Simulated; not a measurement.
# Re, r2SCAN: a self-consistent calculation at fixed positions

Program: an electronic-structure code (development build), plane waves with its own PAW datasets. The system is an isolated atom, molecule or cluster in a periodic box.

## Input

Lengths are in Å, energies in eV and positions fractional. Keys for the starting density, mixing and convergence are left out.

```yaml
crystal:
  lattice:
    - [8.305936, 0.0, 0.0]
    - [0.0, 8.218605, 0.0]
    - [0.0, 0.0, 8.726046]
  atoms:
    - { symbol: Re, position: [0.5, 0.5, 0.5], spin: 5.0 }
kpoints:
  mp_grid: { grid: [1, 1, 1], shift: [0.0, 0.0, 0.0] }
magnetization:
  spin_polarized: true
scf:
  occupations: { method: gaussian, width: 0.0345 }
hamiltonian:
  pseudopotentials: { kind: paw }
  xc: r2scan
basis:
  ecutwfc: 500
```

## Result

- Free energy: -10873.3079 eV per cell, -10873.3079 eV per atom (its zero depends on the PAW datasets)
- Energy extrapolated to zero smearing: -10873.3079 eV per cell
- Valence electrons: 15
- k-points at the start of the run: 1
- Spin: collinear
- Total spin moment of the cell: about 5.0 μB

Electrons near each atom are the smooth valence density's integral over a sphere (radii in Å: Re 1.40). The spheres may overlap, only waves up to 11 Å⁻¹ are summed, and the values aren't ionic charges. The spin moments are the program's own, from other spheres that don't overlap.

| Atom | Electrons | Spin moment, μB |
|---|---|---|
| Re 1 | 12.92 | 5.01 |

Long-wave Fourier components of the smooth valence density, as its integral over the cell times exp(-iG·r), in electrons:

| h k l | d, Å | Re | Im |
|---|---|---|---|
| 0 0 1 | 8.726 | -13.7 | 0.00 |
| 1 0 0 | 8.306 | -13.6 | 0.00 |
| 0 1 0 | 8.219 | -13.6 | 0.00 |
| 1 0 1 | 6.016 | 12.6 | 0.00 |
| 1 0 -1 | 6.016 | 12.6 | 0.00 |
| 0 1 1 | 5.983 | 12.5 | 0.00 |
| 0 1 -1 | 5.983 | 12.5 | 0.00 |
| 1 1 0 | 5.842 | 12.4 | 0.00 |
| 1 -1 0 | 5.842 | 12.4 | 0.00 |
| 1 1 1 | 4.854 | -11.5 | 0.00 |
| 1 1 -1 | 4.854 | -11.5 | 0.00 |
| 1 -1 1 | 4.854 | -11.5 | 0.00 |
| 1 -1 -1 | 4.854 | -11.5 | 0.00 |
| 0 0 2 | 4.363 | 10.9 | 0.00 |

This state isn't known to be the ground state.
